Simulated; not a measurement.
# Fe2Cl2O2, r2SCAN: a self-consistent calculation at fixed positions

Program: an electronic-structure code (development build), plane waves with its own PAW datasets. The cell is strained, with displaced atoms. It was generated, and needn't be a real material.

## Input

Lengths are in Å, energies in eV and positions fractional. Keys for the starting density, mixing and convergence are left out.

```yaml
crystal:
  lattice:
    - [3.856072, -0.006815, 0.005559]
    - [-0.014273, 8.066943, 0.023456]
    - [0.004856, 0.009783, 3.364549]
  atoms:
    - { symbol: Fe, position: [0.24435, 0.111103, 0.750299] }
    - { symbol: Fe, position: [0.774711, 0.883869, 0.242265] }
    - { symbol: Cl, position: [0.260713, 0.326442, 0.224242] }
    - { symbol: Cl, position: [0.773718, 0.668238, 0.733714] }
    - { symbol: O, position: [0.256209, 0.935556, 0.242415] }
    - { symbol: O, position: [0.783408, 0.053569, 0.752493] }
kpoints:
  mp_grid: { grid: [5, 3, 5], shift: [0.5, 0.0, 0.0] }
magnetization:
  spin_polarized: false
scf:
  occupations: { method: fermi_dirac }
  lower_state_search: "off"
hamiltonian:
  pseudopotentials: { kind: paw }
  xc: r2scan
basis:
  ecutwfc: 500
```

## Result

- Free energy: -12274.8746 eV per cell, -2045.8124 eV per atom (its zero depends on the PAW datasets)
- Energy extrapolated to zero smearing: -12274.7142 eV per cell
- Valence electrons: 58
- k-points at the start of the run: 38
- Spin: not polarised

Electrons near each atom are the smooth valence density's integral over a sphere (radii in Å: Fe 1.40, Cl 1.28, O 0.95). The spheres may overlap, only waves up to 11 Å⁻¹ are summed, and the values aren't ionic charges.

| Atom | Electrons |
|---|---|
| Fe 1 | 15.69 |
| Fe 2 | 15.66 |
| Cl 3 | 6.14 |
| Cl 4 | 6.14 |
| O 5 | 5.61 |
| O 6 | 5.63 |

Long-wave Fourier components of the smooth valence density, as its integral over the cell times exp(-iG·r), in electrons:

| h k l | d, Å | Re | Im |
|---|---|---|---|
| 0 1 0 | 8.067 | 27.4 | 0.63 |
| 0 2 0 | 4.033 | 5.89 | 0.45 |
| 1 0 0 | 3.856 | 3.66 | -0.30 |
| 1 -1 0 | 3.484 | 21.9 | -1.78 |
| 1 1 0 | 3.474 | -17.2 | 0.90 |
| 0 0 1 | 3.365 | 1.16 | 0.05 |
| 0 1 1 | 3.112 | 12.5 | -0.21 |
| 0 1 -1 | 3.099 | -11.3 | -0.68 |
| 1 -2 0 | 2.792 | 11.3 | -0.24 |
| 1 2 0 | 2.782 | -9.94 | -0.12 |
| 0 3 0 | 2.689 | -2.01 | 0.12 |
| 0 2 1 | 2.591 | 30.4 | 2.33 |
| 0 2 -1 | 2.576 | -29.9 | 0.01 |
| 1 0 1 | 2.539 | 7.43 | -0.03 |

This state isn't known to be the ground state.
